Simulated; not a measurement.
# LiAl2O6Br, a composed functional: a self-consistent calculation at fixed positions

Program: an electronic-structure code (development build), plane waves with its own PAW datasets. The cell is a known structure type with other elements put in, at an estimated volume, with no exact symmetry. It was generated, and needn't be a real material.

## Input

Lengths are in Å, energies in eV and positions fractional. Keys for the starting density, mixing and convergence are left out.

```yaml
crystal:
  lattice:
    - [5.02726251, 0.07569664, -0.0219924]
    - [-2.4480768, 4.52410548, -0.04809656]
    - [-0.03086134, -0.09575077, 7.32009667]
  atoms:
    - { symbol: Li, position: [0.013882, 0.03292, 0.988392] }
    - { symbol: Al, position: [0.338646, 0.696611, 0.022943] }
    - { symbol: Al, position: [0.68772, 0.35644, 0.006597] }
    - { symbol: O, position: [0.988217, 0.63659, 0.132966] }
    - { symbol: O, position: [0.377463, 0.354102, 0.157743] }
    - { symbol: O, position: [0.673592, 0.029687, 0.13958] }
    - { symbol: O, position: [0.348254, 0.012407, 0.85348] }
    - { symbol: O, position: [0.628342, 0.669358, 0.848195] }
    - { symbol: O, position: [0.033778, 0.371222, 0.890058] }
    - { symbol: Br, position: [0.983601, 0.033743, 0.501402] }
kpoints:
  mp_grid: { grid: [4, 4, 3], shift: [0.5, 0.0, 0.5] }
magnetization:
  spin_polarized: false
scf:
  occupations: { method: gaussian, width: 0.161 }
  lower_state_search: "off"
hamiltonian:
  pseudopotentials: { kind: paw }
  xc: { exchange: { b88: 0.8, rpbe: 0.2 }, correlation: vwn5 }
basis:
  ecutwfc: 420
```

## Result

- Free energy: -7604.0910 eV per cell, -760.4091 eV per atom (its zero depends on the PAW datasets)
- Energy extrapolated to zero smearing: -7603.9636 eV per cell
- Valence electrons: 52
- k-points at the start of the run: 24
- Spin: not polarised

Electrons near each atom are the smooth valence density's integral over a sphere (radii in Å: Li 1.40, Al 1.40, O 0.95, Br 1.40). The spheres may overlap, only waves up to 11 Å⁻¹ are summed, and the values aren't ionic charges.

| Atom | Electrons |
|---|---|
| Li 1 | 3.64 |
| Al 2 | 3.24 |
| Al 3 | 3.50 |
| O 4 | 5.66 |
| O 5 | 5.49 |
| O 6 | 5.56 |
| O 7 | 5.47 |
| O 8 | 5.45 |
| O 9 | 5.59 |
| Br 10 | 5.59 |

Long-wave Fourier components of the smooth valence density, as its integral over the cell times exp(-iG·r), in electrons:

| h k l | d, Å | Re | Im |
|---|---|---|---|
| 0 0 1 | 7.318 | 22.8 | -0.72 |
| 0 1 0 | 4.559 | 3.01 | -2.03 |
| 1 0 0 | 4.457 | 3.14 | 0.16 |
| 1 -1 0 | 4.348 | 3.47 | 1.95 |
| 0 1 -1 | 3.915 | -2.42 | -1.46 |
| 1 0 -1 | 3.840 | -4.35 | 0.18 |
| 0 1 1 | 3.826 | -6.44 | 1.02 |
| 1 0 1 | 3.773 | -0.82 | -1.20 |
| 1 -1 1 | 3.747 | -5.46 | 0.80 |
| 1 -1 -1 | 3.729 | -3.62 | -1.12 |
| 0 0 2 | 3.659 | 2.00 | -0.18 |
| 0 1 -2 | 2.890 | 4.23 | -2.00 |
| 1 0 -2 | 2.856 | 4.88 | 0.60 |
| 0 1 2 | 2.818 | 2.67 | -0.83 |

This state isn't known to be the ground state.
